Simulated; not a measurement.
# Cu2I2, r2SCAN: a self-consistent calculation at fixed positions

Program: an electronic-structure code (development build), plane waves with its own PAW datasets. The cell is strained, with displaced atoms. It was generated, and needn't be a real material.

## Input

Lengths are in Å, energies in eV and positions fractional. Keys for the starting density, mixing and convergence are left out.

```yaml
crystal:
  lattice:
    - [4.358714, 0.001054, 0.013067]
    - [-2.178445, 3.743109, -1.0e-05]
    - [0.021495, 0.012392, 7.04287]
  atoms:
    - { symbol: Cu, position: [0.343944, 0.609431, 0.025864] }
    - { symbol: Cu, position: [0.667487, 0.36619, 0.501087] }
    - { symbol: I, position: [0.332547, 0.709886, 0.366867] }
    - { symbol: I, position: [0.645166, 0.353267, 0.870742] }
kpoints:
  mp_grid: { grid: [5, 5, 3], shift: [0.5, 0.0, 0.5] }
magnetization:
  spin_polarized: false
scf:
  occupations: { method: cold, width: 0.1119 }
  lower_state_search: "off"
hamiltonian:
  pseudopotentials: { kind: paw }
  xc: r2scan
basis:
  ecutwfc: 500
```

## Result

- Free energy: -28318.9981 eV per cell, -7079.7495 eV per atom (its zero depends on the PAW datasets)
- Energy extrapolated to zero smearing: -28318.9981 eV per cell
- Valence electrons: 72
- k-points at the start of the run: 38
- Spin: not polarised

Electrons near each atom are the smooth valence density's integral over a sphere (radii in Å: Cu 1.40, I 1.40). The spheres may overlap, only waves up to 11 Å⁻¹ are summed, and the values aren't ionic charges.

| Atom | Electrons |
|---|---|
| Cu 1 | 18.56 |
| Cu 2 | 18.38 |
| I 3 | 15.19 |
| I 4 | 15.17 |

Long-wave Fourier components of the smooth valence density, as its integral over the cell times exp(-iG·r), in electrons:

| h k l | d, Å | Re | Im |
|---|---|---|---|
| 0 0 1 | 7.043 | 0.06 | -3.01 |
| 1 0 0 | 3.768 | -30.0 | -0.31 |
| 1 -1 0 | 3.766 | -18.2 | -2.50 |
| 0 1 0 | 3.744 | -33.0 | 0.28 |
| 0 0 2 | 3.521 | 28.5 | 17.6 |
| 1 0 1 | 3.332 | -17.3 | -12.9 |
| 1 -1 1 | 3.326 | 22.6 | 21.0 |
| 1 -1 -1 | 3.316 | -9.19 | 13.0 |
| 1 0 -1 | 3.312 | 13.6 | -13.8 |
| 0 1 1 | 3.310 | 11.6 | 6.85 |
| 0 1 -1 | 3.301 | -19.9 | 8.70 |
| 1 0 2 | 2.582 | -15.9 | -5.60 |
| 1 -1 2 | 2.577 | 1.78 | -8.27 |
| 0 1 2 | 2.569 | -17.3 | -6.41 |

This state isn't known to be the ground state.
